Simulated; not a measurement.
# CdNa4As2, LDA: a self-consistent calculation at fixed positions

Program: an electronic-structure code (development build), plane waves with its own PAW datasets. The cell is a known structure type with other elements put in, then strained and with its atoms displaced. It was generated, and needn't be a real material.

## Input

Lengths are in Å, energies in eV and positions fractional. Keys for the starting density, mixing and convergence are left out.

```yaml
crystal:
  lattice:
    - [2.77437, 5.005643, 0.041475]
    - [-2.927456, 5.094028, -0.023945]
    - [-2.772849, 1.743492, 9.544119]
  atoms:
    - { symbol: Cd, position: [0.009072, 0.994007, 0.010066] }
    - { symbol: Na, position: [0.407978, 0.212313, 0.181124] }
    - { symbol: Na, position: [0.610609, 0.777585, 0.833523] }
    - { symbol: As, position: [0.104994, 0.829454, 0.269963] }
    - { symbol: As, position: [0.902645, 0.18388, 0.727171] }
    - { symbol: Na, position: [0.215201, 0.580099, 0.627416] }
    - { symbol: Na, position: [0.784009, 0.413871, 0.371505] }
kpoints:
  mp_grid: { grid: [4, 4, 2], shift: [0.0, 0.0, 0.0] }
magnetization:
  spin_polarized: false
scf:
  occupations: { method: fermi_dirac }
  lower_state_search: "off"
hamiltonian:
  pseudopotentials: { kind: paw }
  xc: lda
basis:
  ecutwfc: 420
```

## Result

- Free energy: -23532.3978 eV per cell, -3361.7711 eV per atom (its zero depends on the PAW datasets)
- Energy extrapolated to zero smearing: -23532.3853 eV per cell
- Valence electrons: 86
- k-points at the start of the run: 20
- Spin: not polarised

Electrons near each atom are the smooth valence density's integral over a sphere (radii in Å: Cd 1.40, Na 1.40, As 1.40). The spheres may overlap, only waves up to 11 Å⁻¹ are summed, and the values aren't ionic charges.

| Atom | Electrons |
|---|---|
| Cd 1 | 18.75 |
| Na 2 | 8.14 |
| Na 3 | 8.13 |
| As 4 | 13.89 |
| As 5 | 13.80 |
| Na 6 | 8.13 |
| Na 7 | 8.13 |

Long-wave Fourier components of the smooth valence density, as its integral over the cell times exp(-iG·r), in electrons:

| h k l | d, Å | Re | Im |
|---|---|---|---|
| 0 0 1 | 9.572 | 11.2 | -1.61 |
| 1 1 0 | 4.968 | 33.0 | -1.43 |
| 0 1 1 | 4.939 | 30.1 | -0.90 |
| 1 0 0 | 4.846 | 28.4 | -0.74 |
| 0 0 2 | 4.786 | -17.6 | -1.76 |
| 0 1 0 | 4.773 | 17.9 | 0.01 |
| 1 1 1 | 4.768 | 15.4 | -2.50 |
| 1 0 -1 | 4.607 | 18.2 | -0.30 |
| 1 1 -1 | 4.122 | -4.54 | 1.60 |
| 1 0 1 | 4.087 | -5.84 | -0.24 |
| 0 1 2 | 4.085 | -5.71 | -0.03 |
| 0 1 -1 | 3.817 | 21.0 | 3.96 |
| 1 1 2 | 3.799 | 20.0 | -2.42 |
| 1 0 -2 | 3.689 | 21.2 | 2.34 |

This state isn't known to be the ground state.
